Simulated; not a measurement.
# Y2Ag2Sb4, PBE: a self-consistent calculation at fixed positions

Program: an electronic-structure code (development build), plane waves with its own PAW datasets. The cell is a known structure type with other elements put in, at an estimated volume. It was generated, and needn't be a real material.

## Input

Lengths are in Å, energies in eV and positions fractional. Keys for the starting density, mixing and convergence are left out.

```yaml
crystal:
  lattice:
    - [4.21061, 0.0, 0.0]
    - [-2.105305, 3.646499, 0.0]
    - [0.0, 0.0, 14.893402]
  atoms:
    - { symbol: "Y", position: [0.0, 0.0, 0.0] }
    - { symbol: "Y", position: [0.0, 0.0, 0.5] }
    - { symbol: Ag, position: [0.3333, 0.6667, 0.25] }
    - { symbol: Ag, position: [0.6666, 0.3333, 0.75] }
    - { symbol: Sb, position: [0.3333, 0.6667, 0.0834] }
    - { symbol: Sb, position: [0.6666, 0.3333, 0.5834] }
    - { symbol: Sb, position: [0.3333, 0.6667, 0.4166] }
    - { symbol: Sb, position: [0.6667, 0.3334, 0.9166] }
kpoints:
  mp_grid: { grid: [5, 5, 2], shift: [0.0, 0.0, 0.0] }
magnetization:
  spin_polarized: false
scf:
  occupations: { method: fermi_dirac }
  lower_state_search: "off"
hamiltonian:
  pseudopotentials: { kind: paw }
  xc: pbe
basis:
  ecutwfc: 420
```

## Result

- Free energy: -48812.1915 eV per cell, -6101.5239 eV per atom (its zero depends on the PAW datasets)
- Energy extrapolated to zero smearing: -48812.1071 eV per cell
- Valence electrons: 120
- k-points at the start of the run: 26
- Spin: not polarised

Electrons near each atom are the smooth valence density's integral over a sphere (radii in Å: Y 1.40, Ag 1.40, Sb 1.40). The spheres may overlap, only waves up to 11 Å⁻¹ are summed, and the values aren't ionic charges.

| Atom | Electrons |
|---|---|
| Y 1 | 9.42 |
| Y 2 | 9.41 |
| Ag 3 | 18.14 |
| Ag 4 | 18.14 |
| Sb 5 | 13.44 |
| Sb 6 | 13.44 |
| Sb 7 | 13.44 |
| Sb 8 | 13.44 |

Long-wave Fourier components of the smooth valence density, as its integral over the cell times exp(-iG·r), in electrons:

| h k l | d, Å | Re | Im |
|---|---|---|---|
| 0 0 2 | 7.447 | 10.8 | 0.00 |
| 0 0 4 | 3.723 | 21.2 | 0.00 |
| 0 1 0 | 3.647 | -21.9 | 0.00 |
| 1 0 0 | 3.647 | -21.9 | -0.01 |
| 1 -1 0 | 3.647 | -21.9 | -0.01 |
| 0 1 1 | 3.542 | 41.7 | 0.00 |
| 0 1 -1 | 3.542 | -41.7 | 0.01 |
| 1 0 1 | 3.542 | -41.7 | -0.01 |
| 1 0 -1 | 3.542 | 41.7 | 0.01 |
| 1 -1 1 | 3.542 | 41.7 | 0.01 |
| 1 -1 -1 | 3.542 | -41.7 | -0.01 |
| 0 1 2 | 3.275 | 15.5 | 0.00 |
| 0 1 -2 | 3.275 | 15.5 | 0.01 |
| 1 0 2 | 3.275 | 15.5 | 0.01 |

This state isn't known to be the ground state.
